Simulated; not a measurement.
# Br6Rh2, r2SCAN: a self-consistent calculation at fixed positions

Program: an electronic-structure code (development build), plane waves with its own PAW datasets. The cell is a crystal's, with a point defect. It was generated, and needn't be a real material.

## Input

Lengths are in Å, energies in eV and positions fractional. Keys for the starting density, mixing and convergence are left out.

```yaml
crystal:
  lattice:
    - [6.073676, -0.082095, 0.123736]
    - [3.108379, -5.270903, -0.098297]
    - [1.841719, -0.201687, -6.004313]
  atoms:
    - { symbol: Br, position: [0.426414, 0.646666, 0.202786] }
    - { symbol: Br, position: [0.939109, 0.657874, 0.753117] }
    - { symbol: Rh, position: [0.575742, 0.367877, 0.770791] }
    - { symbol: Br, position: [0.057708, 0.362271, 0.234204] }
    - { symbol: Br, position: [0.157018, 0.699308, 0.010047] }
    - { symbol: Rh, position: [0.818605, 0.337728, 0.025309] }
    - { symbol: Br, position: [0.241745, 0.002913, 0.786259] }
    - { symbol: Br, position: [0.794892, 0.969744, 0.203964] }
kpoints:
  mp_grid: { grid: [4, 4, 3], shift: [0.5, 0.0, 0.0] }
magnetization:
  spin_polarized: false
scf:
  occupations: { method: fermi_dirac }
  lower_state_search: "off"
hamiltonian:
  pseudopotentials: { kind: paw }
  xc: r2scan
basis:
  ecutwfc: 500
```

## Result

- Free energy: -29578.3468 eV per cell, -3697.2934 eV per atom (its zero depends on the PAW datasets)
- Energy extrapolated to zero smearing: -29578.2661 eV per cell
- Valence electrons: 76
- k-points at the start of the run: 24
- Spin: not polarised

Electrons near each atom are the smooth valence density's integral over a sphere (radii in Å: Br 1.40, Rh 1.40). The spheres may overlap, only waves up to 11 Å⁻¹ are summed, and the values aren't ionic charges.

| Atom | Electrons |
|---|---|
| Br 1 | 6.51 |
| Br 2 | 6.14 |
| Rh 3 | 16.08 |
| Br 4 | 6.33 |
| Br 5 | 6.97 |
| Rh 6 | 16.74 |
| Br 7 | 6.22 |
| Br 8 | 6.49 |

Long-wave Fourier components of the smooth valence density, as the integral over the cell of the density times exp(-iG·r), in electrons:

| h k l | d, Å | Re | Im |
|---|---|---|---|
| 0 0 1 | 6.032 | 27.3 | 7.03 |
| 0 1 0 | 5.221 | -17.9 | -12.8 |
| 1 1 0 | 5.119 | 20.8 | -4.87 |
| 1 0 0 | 5.080 | 2.54 | 13.0 |
| 1 1 1 | 4.553 | 8.72 | -0.12 |
| 1 0 1 | 4.357 | 4.87 | -1.33 |
| 0 1 1 | 4.071 | -2.92 | -12.1 |
| 0 1 -1 | 3.835 | -12.9 | -2.85 |
| 1 0 -1 | 3.540 | 6.31 | 17.6 |
| 1 1 -1 | 3.470 | 14.7 | -13.9 |
| 0 0 2 | 3.016 | -10.4 | -3.05 |
| 1 2 0 | 3.002 | -17.7 | -6.79 |
| 1 -1 0 | 2.979 | -9.76 | -9.91 |
| 1 1 2 | 2.971 | -2.01 | -9.38 |

This state isn't known to be the ground state.
